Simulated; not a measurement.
# Mn4Pu2, PBE: a self-consistent calculation at fixed positions

Program: an electronic-structure code (development build), plane waves with its own PAW datasets. The cell matches entry 1522811 of the Crystallography Open Database, at 1.044 times its volume per atom.

## Input

Lengths are in Å, energies in eV and positions fractional. Keys for the starting density, mixing and convergence are left out.

```yaml
crystal:
  lattice:
    - [0.0, 3.698223, 3.698223]
    - [3.698223, 0.0, 3.698223]
    - [3.698223, 3.698223, 0.0]
  atoms:
    - { symbol: Mn, position: [0.625, 0.625, 0.625] }
    - { symbol: Mn, position: [0.125, 0.625, 0.625] }
    - { symbol: Mn, position: [0.625, 0.625, 0.125] }
    - { symbol: Mn, position: [0.625, 0.125, 0.625] }
    - { symbol: Pu, position: [0.0, 0.0, 0.0] }
    - { symbol: Pu, position: [0.25, 0.25, 0.25] }
kpoints:
  mp_grid: { grid: [4, 4, 4], shift: [0.0, 0.0, 0.0] }
magnetization:
  spin_polarized: false
scf:
  occupations: { method: fermi_dirac }
  lower_state_search: "off"
hamiltonian:
  pseudopotentials: { kind: paw }
  xc: pbe
basis:
  ecutwfc: 420
```

## Result

- Free energy: -45734.9656 eV per cell, -7622.4943 eV per atom (its zero depends on the PAW datasets)
- Energy extrapolated to zero smearing: -45734.5513 eV per cell
- Valence electrons: 92
- k-points at the start of the run: 8
- Spin: not polarised

Electrons near each atom are the smooth valence density's integral over a sphere (radii in Å: Mn 1.40, Pu 1.40). The spheres may overlap, only waves up to 11 Å⁻¹ are summed, and the values aren't ionic charges.

| Atom | Electrons |
|---|---|
| Mn 1 | 14.61 |
| Mn 2 | 14.61 |
| Mn 3 | 14.61 |
| Mn 4 | 14.61 |
| Pu 5 | 13.35 |
| Pu 6 | 13.35 |

Long-wave Fourier components of the smooth valence density, as the integral over the cell of the density times exp(-iG·r), in electrons:

| h k l | d, Å | Re | Im |
|---|---|---|---|
| 0 0 1 | 4.270 | -6.86 | 6.86 |
| 0 1 0 | 4.270 | -6.86 | 6.86 |
| 1 0 0 | 4.270 | -6.86 | 6.86 |
| 1 1 1 | 4.270 | -6.86 | -6.86 |
| 0 1 -1 | 2.615 | 11.9 | 0.00 |
| 1 0 -1 | 2.615 | 11.9 | 0.00 |
| 1 1 2 | 2.615 | 11.9 | 0.00 |
| 1 2 1 | 2.615 | 11.9 | 0.00 |
| 1 -1 0 | 2.615 | 11.9 | 0.00 |
| 2 1 1 | 2.615 | 11.9 | 0.00 |
| 0 1 2 | 2.230 | 16.1 | 16.1 |
| 0 2 1 | 2.230 | 16.1 | 16.1 |
| 1 0 2 | 2.230 | 16.1 | 16.1 |
| 1 1 -1 | 2.230 | 16.1 | -16.1 |

This state isn't known to be the ground state. Spin polarisation was switched off, and a magnetic state may lie much lower.
